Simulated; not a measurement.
# Te4As4, LDA with spin-orbit coupling: a self-consistent calculation at fixed positions

Program: an electronic-structure code (development build), plane waves with its own PAW datasets. The cell is a known structure type with other elements put in, at an estimated volume. It was generated, and needn't be a real material.

## Input

Lengths are in Å, energies in eV and positions fractional. Keys for the starting density, mixing and convergence are left out.

```yaml
crystal:
  lattice:
    - [7.001442, 0.0, 0.0]
    - [0.0, 6.313108, 0.0]
    - [0.0, 0.0, 4.125232]
  atoms:
    - { symbol: Te, position: [0.25, 0.0, 0.25] }
    - { symbol: Te, position: [0.75, 0.0, 0.75] }
    - { symbol: Te, position: [0.75, 0.5, 0.75] }
    - { symbol: Te, position: [0.25, 0.5, 0.25] }
    - { symbol: As, position: [0.6, 0.25, 0.25] }
    - { symbol: As, position: [0.4, 0.75, 0.75] }
    - { symbol: As, position: [0.1, 0.25, 0.75] }
    - { symbol: As, position: [0.9, 0.75, 0.25] }
kpoints:
  mp_grid: { grid: [3, 3, 4], shift: [0.5, 0.5, 0.5] }
magnetization:
  noncollinear: true
  spin_orbit: true
scf:
  occupations: { method: fermi_dirac, width: 0.0649 }
hamiltonian:
  pseudopotentials: { kind: paw_fr }
  xc: lda
basis:
  ecutwfc: 420
```

## Result

- Free energy: -46411.2607 eV per cell, -5801.4076 eV per atom (its zero depends on the PAW datasets)
- Energy extrapolated to zero smearing: -46411.2520 eV per cell
- Valence electrons: 124
- k-points at the start of the run: 8
- Spin: spinor wavefunctions, with every site's spin moment under 0.01 μB

Electrons near each atom are the smooth valence density's integral over a sphere (radii in Å: Te 1.40, As 1.40). The spheres may overlap, only waves up to 11 Å⁻¹ are summed, and the values aren't ionic charges.

| Atom | Electrons |
|---|---|
| Te 1 | 14.15 |
| Te 2 | 14.15 |
| Te 3 | 14.15 |
| Te 4 | 14.15 |
| As 5 | 14.01 |
| As 6 | 14.01 |
| As 7 | 14.01 |
| As 8 | 14.01 |

Long-wave Fourier components of the smooth valence density, as its integral over the cell times exp(-iG·r), in electrons:

| h k l | d, Å | Re | Im |
|---|---|---|---|
| 1 0 1 | 3.554 | -16.6 | 0.00 |
| 1 0 -1 | 3.554 | 16.6 | 0.00 |
| 2 0 0 | 3.501 | -28.6 | 0.00 |
| 0 2 0 | 3.157 | -2.32 | 0.00 |
| 1 1 1 | 3.097 | 33.2 | 0.00 |
| 1 1 -1 | 3.097 | -33.2 | 0.00 |
| 1 -1 1 | 3.097 | -33.2 | 0.00 |
| 1 -1 -1 | 3.097 | 33.2 | 0.00 |
| 2 1 0 | 3.062 | -38.7 | 0.00 |
| 2 -1 0 | 3.062 | 38.7 | 0.00 |
| 1 2 1 | 2.360 | -49.1 | 0.00 |
| 1 2 -1 | 2.360 | 49.1 | 0.00 |
| 1 -2 1 | 2.360 | -49.1 | 0.00 |
| 1 -2 -1 | 2.360 | 49.1 | 0.00 |

This state isn't known to be the ground state.
